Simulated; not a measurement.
# K16F15N, PBEsol: a self-consistent calculation at fixed positions

Program: an electronic-structure code (development build), plane waves with its own PAW datasets. The cell is a crystal's, with a point defect. It was generated, and needn't be a real material.

## Input

Lengths are in Å, energies in eV and positions fractional. Keys for the starting density, mixing and convergence are left out.

```yaml
crystal:
  lattice:
    - [-5.35600782, 5.35600782, 5.35600782]
    - [5.35600782, -5.35600782, 5.35600782]
    - [5.35600782, 5.35600782, -5.35600782]
  atoms:
    - { symbol: K, position: [0.0, 0.0, 0.0] }
    - { symbol: K, position: [0.0, 0.25, 0.75] }
    - { symbol: K, position: [0.0, 0.5, 0.5] }
    - { symbol: K, position: [0.0, 0.75, 0.25] }
    - { symbol: K, position: [0.25, 0.0, 0.75] }
    - { symbol: K, position: [0.25, 0.25, 0.5] }
    - { symbol: K, position: [0.25, 0.5, 0.25] }
    - { symbol: K, position: [0.25, 0.75, 0.0] }
    - { symbol: K, position: [0.5, 0.0, 0.5] }
    - { symbol: K, position: [0.5, 0.25, 0.25] }
    - { symbol: K, position: [0.5, 0.5, 0.0] }
    - { symbol: K, position: [0.5, 0.75, 0.75] }
    - { symbol: K, position: [0.75, 0.0, 0.25] }
    - { symbol: K, position: [0.75, 0.25, 0.0] }
    - { symbol: K, position: [0.75, 0.5, 0.75] }
    - { symbol: K, position: [0.75, 0.75, 0.5] }
    - { symbol: F, position: [0.5, 0.5, 0.5] }
    - { symbol: F, position: [0.5, 0.75, 0.25] }
    - { symbol: F, position: [0.5, 0.0, 0.0] }
    - { symbol: F, position: [0.5, 0.25, 0.75] }
    - { symbol: F, position: [0.75, 0.5, 0.25] }
    - { symbol: F, position: [0.75, 0.75, 0.0] }
    - { symbol: F, position: [0.75, 0.0, 0.75] }
    - { symbol: F, position: [0.75, 0.25, 0.5] }
    - { symbol: F, position: [0.0, 0.5, 0.0] }
    - { symbol: F, position: [0.0, 0.75, 0.75] }
    - { symbol: F, position: [0.0, 0.0, 0.5] }
    - { symbol: F, position: [0.0, 0.25, 0.25] }
    - { symbol: F, position: [0.25, 0.5, 0.75] }
    - { symbol: F, position: [0.25, 0.75, 0.5] }
    - { symbol: F, position: [0.25, 0.0, 0.25] }
    - { symbol: "N", position: [0.25, 0.25, 0.0], spin: 1.0 }
kpoints:
  mp_grid: { grid: [3, 3, 3], shift: [0.5, 0.5, 0.5] }
magnetization:
  spin_polarized: true
scf:
  occupations: { method: fermi_dirac }
hamiltonian:
  pseudopotentials: { kind: paw }
  xc: pbesol
basis:
  ecutwfc: 420
total_charge: -1
```

## Result

- Free energy: -36672.2997 eV per cell, -1146.0094 eV per atom (its zero depends on the PAW datasets)
- Energy extrapolated to zero smearing: -36672.2048 eV per cell
- Valence electrons: 255
- k-points at the start of the run: 4
- Spin: collinear

Electrons near each atom are the smooth valence density's integral over a sphere (radii in Å: K 1.40, F 0.96, N 1.02). The spheres may overlap, only waves up to 11 Å⁻¹ are summed, and the values aren't ionic charges. The spin moments are the program's own, from other spheres that don't overlap.

| Atom | Electrons | Spin moment, μB |
|---|---|---|
| K 1 | 7.91 | 0.01 |
| K 2 | 7.91 | 0.01 |
| K 3 | 7.87 | 0.00 |
| K 4 | 7.87 | 0.00 |
| K 5 | 7.91 | 0.01 |
| K 6 | 7.87 | 0.00 |
| K 7 | 7.91 | 0.01 |
| K 8 | 7.87 | 0.00 |
| K 9 | 7.87 | 0.00 |
| K 10 | 7.91 | 0.01 |
| K 11 | 7.91 | 0.01 |
| K 12 | 7.87 | 0.00 |
| K 13 | 7.87 | 0.00 |
| K 14 | 7.87 | 0.00 |
| K 15 | 7.87 | 0.00 |
| K 16 | 7.87 | 0.00 |
| F 17 | 6.68 | 0.00 |
| F 18 | 6.68 | 0.00 |
| F 19 | 6.68 | 0.00 |
| F 20 | 6.68 | 0.00 |
| F 21 | 6.68 | 0.00 |
| F 22 | 6.68 | 0.00 |
| F 23 | 6.68 | 0.00 |
| F 24 | 6.68 | 0.00 |
| F 25 | 6.68 | 0.00 |
| F 26 | 6.68 | 0.00 |
| F 27 | 6.68 | 0.00 |
| F 28 | 6.68 | 0.00 |
| F 29 | 6.68 | 0.00 |
| F 30 | 6.68 | 0.00 |
| F 31 | 6.68 | 0.00 |
| N 32 | 4.49 | 0.83 |

Long-wave Fourier components of the smooth valence density, as its integral over the cell times exp(-iG·r), in electrons:

| h k l | d, Å | Re | Im |
|---|---|---|---|
| 0 0 1 | 7.574 | -1.70 | 0.00 |
| 0 1 0 | 7.574 | 0.00 | 1.70 |
| 0 1 -1 | 7.574 | 0.00 | 1.70 |
| 1 0 0 | 7.574 | 0.00 | 1.70 |
| 1 0 -1 | 7.574 | 0.00 | 1.70 |
| 1 -1 0 | 7.574 | -1.70 | 0.00 |
| 1 1 -1 | 5.356 | 1.74 | 0.00 |
| 1 -1 1 | 5.356 | -1.74 | 0.00 |
| 1 -1 -1 | 5.356 | -1.74 | 0.00 |
| 0 1 1 | 4.373 | 0.00 | 1.95 |
| 0 1 -2 | 4.373 | 0.00 | 1.95 |
| 1 0 1 | 4.373 | 0.00 | 1.95 |
| 1 0 -2 | 4.373 | 0.00 | 1.95 |
| 1 -2 0 | 4.373 | 0.00 | -1.95 |

This state isn't known to be the ground state.
